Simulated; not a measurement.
# As2Ga2, PBE: a self-consistent calculation at fixed positions

Program: an electronic-structure code (development build), plane waves with its own PAW datasets. The cell is a known structure type with other elements put in, then strained and with its atoms displaced. It was generated, and needn't be a real material.

## Input

Lengths are in Å, energies in eV and positions fractional. Keys for the starting density, mixing and convergence are left out.

```yaml
crystal:
  lattice:
    - [-0.031558, 3.485558, -0.021552]
    - [3.561339, -0.031558, 0.001269]
    - [1.762744, 1.763464, -5.840996]
  atoms:
    - { symbol: As, position: [0.455401, 0.397692, 0.15937] }
    - { symbol: As, position: [0.141128, 0.652165, 0.672736] }
    - { symbol: Ga, position: [0.011822, 0.046146, 0.984736] }
    - { symbol: Ga, position: [0.747593, 0.31597, 0.482236] }
kpoints:
  mp_grid: { grid: [5, 5, 3], shift: [0.0, 0.5, 0.0] }
magnetization:
  spin_polarized: false
scf:
  occupations: { method: fermi_dirac }
  lower_state_search: "off"
hamiltonian:
  pseudopotentials: { kind: paw }
  xc: pbe
basis:
  ecutwfc: 420
```

## Result

- Free energy: -17277.5577 eV per cell, -4319.3894 eV per atom (its zero depends on the PAW datasets)
- Energy extrapolated to zero smearing: -17277.5323 eV per cell
- Valence electrons: 56
- k-points at the start of the run: 38
- Spin: not polarised

Electrons near each atom are the smooth valence density's integral over a sphere (radii in Å: As 1.40, Ga 1.40). The spheres may overlap, only waves up to 11 Å⁻¹ are summed, and the values aren't ionic charges.

| Atom | Electrons |
|---|---|
| As 1 | 14.14 |
| As 2 | 14.12 |
| Ga 3 | 12.12 |
| Ga 4 | 12.04 |

Long-wave Fourier components of the smooth valence density, as its integral over the cell times exp(-iG·r), in electrons:

| h k l | d, Å | Re | Im |
|---|---|---|---|
| 0 0 1 | 5.830 | 0.99 | 0.37 |
| 0 1 0 | 3.406 | -9.59 | -9.26 |
| 0 1 1 | 3.405 | -2.72 | 1.48 |
| 1 0 1 | 3.350 | 6.94 | 7.73 |
| 1 0 0 | 3.328 | 5.87 | -2.45 |
| 0 0 2 | 2.915 | 7.76 | -13.4 |
| 0 1 -1 | 2.626 | 21.7 | -3.81 |
| 0 1 2 | 2.625 | 13.9 | 0.01 |
| 1 0 2 | 2.611 | -1.34 | 17.3 |
| 1 0 -1 | 2.579 | -4.03 | -20.1 |
| 1 -1 0 | 2.513 | -0.01 | -5.35 |
| 1 1 1 | 2.469 | 0.21 | -2.39 |
| 1 -1 1 | 2.316 | 19.9 | -8.62 |
| 1 -1 -1 | 2.300 | 24.7 | 15.6 |

This state isn't known to be the ground state.
